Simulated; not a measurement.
# O3CrEr, PBE with spin-orbit coupling: a self-consistent calculation at fixed positions

Program: an electronic-structure code (development build), plane waves with its own PAW datasets. The cell is a known structure type with other elements put in, at an estimated volume. It was generated, and needn't be a real material.

## Input

Lengths are in Å, energies in eV and positions fractional. Keys for the starting density, mixing and convergence are left out.

```yaml
crystal:
  lattice:
    - [3.824778, 0.0, 0.0]
    - [0.0, 3.824778, 0.0]
    - [0.0, 0.0, 3.824778]
  atoms:
    - { symbol: O, position: [0.5, 0.5, 0.0] }
    - { symbol: O, position: [0.0, 0.5, 0.5] }
    - { symbol: O, position: [0.5, 0.0, 0.5] }
    - { symbol: Cr, position: [0.5, 0.5, 0.5], spin: 3, spin_axis: [-0.07601, 0.66085, -0.74666] }
    - { symbol: Er, position: [0.0, 0.0, 0.0], spin: 3, spin_axis: [-0.07601, 0.66085, -0.74666] }
kpoints:
  mp_grid: { grid: [5, 5, 5], shift: [0.5, 0.5, 0.5] }
magnetization:
  noncollinear: true
  spin_orbit: true
scf:
  occupations: { method: cold, width: 0.0241 }
hamiltonian:
  pseudopotentials: { kind: paw_fr }
  xc: pbe
basis:
  ecutwfc: 420
```

## Result

- Free energy: -17186.5468 eV per cell, -3437.3094 eV per atom (its zero depends on the PAW datasets)
- Energy extrapolated to zero smearing: -17186.5465 eV per cell
- Valence electrons: 54
- k-points at the start of the run: 63
- Spin: spinor wavefunctions
- Total spin moment of the cell: about (0.2, -0.2, -0.2) μB

Electrons near each atom are the smooth valence density's integral over a sphere (radii in Å: O 0.95, Cr 1.40, Er 1.40). The spheres may overlap, only waves up to 11 Å⁻¹ are summed, and the values aren't ionic charges. The spin moments are the program's own, under a smooth weight round each atom that overlaps its neighbours', so an atom can show some of a neighbour's spin and they needn't add up to the total.

| Atom | Electrons | Spin moment (x, y, z), μB |
|---|---|---|
| O 1 | 5.74 | 0.17, -0.16, -0.17 |
| O 2 | 5.74 | 0.17, -0.16, -0.17 |
| O 3 | 5.74 | 0.17, -0.16, -0.17 |
| Cr 4 | 14.76 | 1.28, -1.24, -1.26 |
| Er 5 | 19.72 | -1.27, 1.23, 1.26 |

Long-wave Fourier components of the smooth valence density, as the integral over the cell of the density times exp(-iG·r), in electrons:

| h k l | d, Å | Re | Im |
|---|---|---|---|
| 0 0 1 | 3.825 | 0.82 | 0.00 |
| 0 1 0 | 3.825 | 0.82 | 0.00 |
| 1 0 0 | 3.825 | 0.82 | 0.00 |
| 0 1 1 | 2.704 | 17.9 | 0.00 |
| 0 1 -1 | 2.704 | 17.9 | 0.00 |
| 1 0 1 | 2.704 | 17.9 | 0.00 |
| 1 0 -1 | 2.704 | 17.9 | 0.00 |
| 1 1 0 | 2.704 | 17.9 | 0.00 |
| 1 -1 0 | 2.704 | 17.9 | 0.00 |
| 1 1 1 | 2.208 | 14.4 | 0.00 |
| 1 1 -1 | 2.208 | 14.4 | 0.00 |
| 1 -1 1 | 2.208 | 14.4 | 0.00 |
| 1 -1 -1 | 2.208 | 14.4 | 0.00 |
| 0 0 2 | 1.912 | 24.4 | 0.00 |

This state isn't known to be the ground state. An open f shell has many self-consistent states, and a run often ends in a higher one.
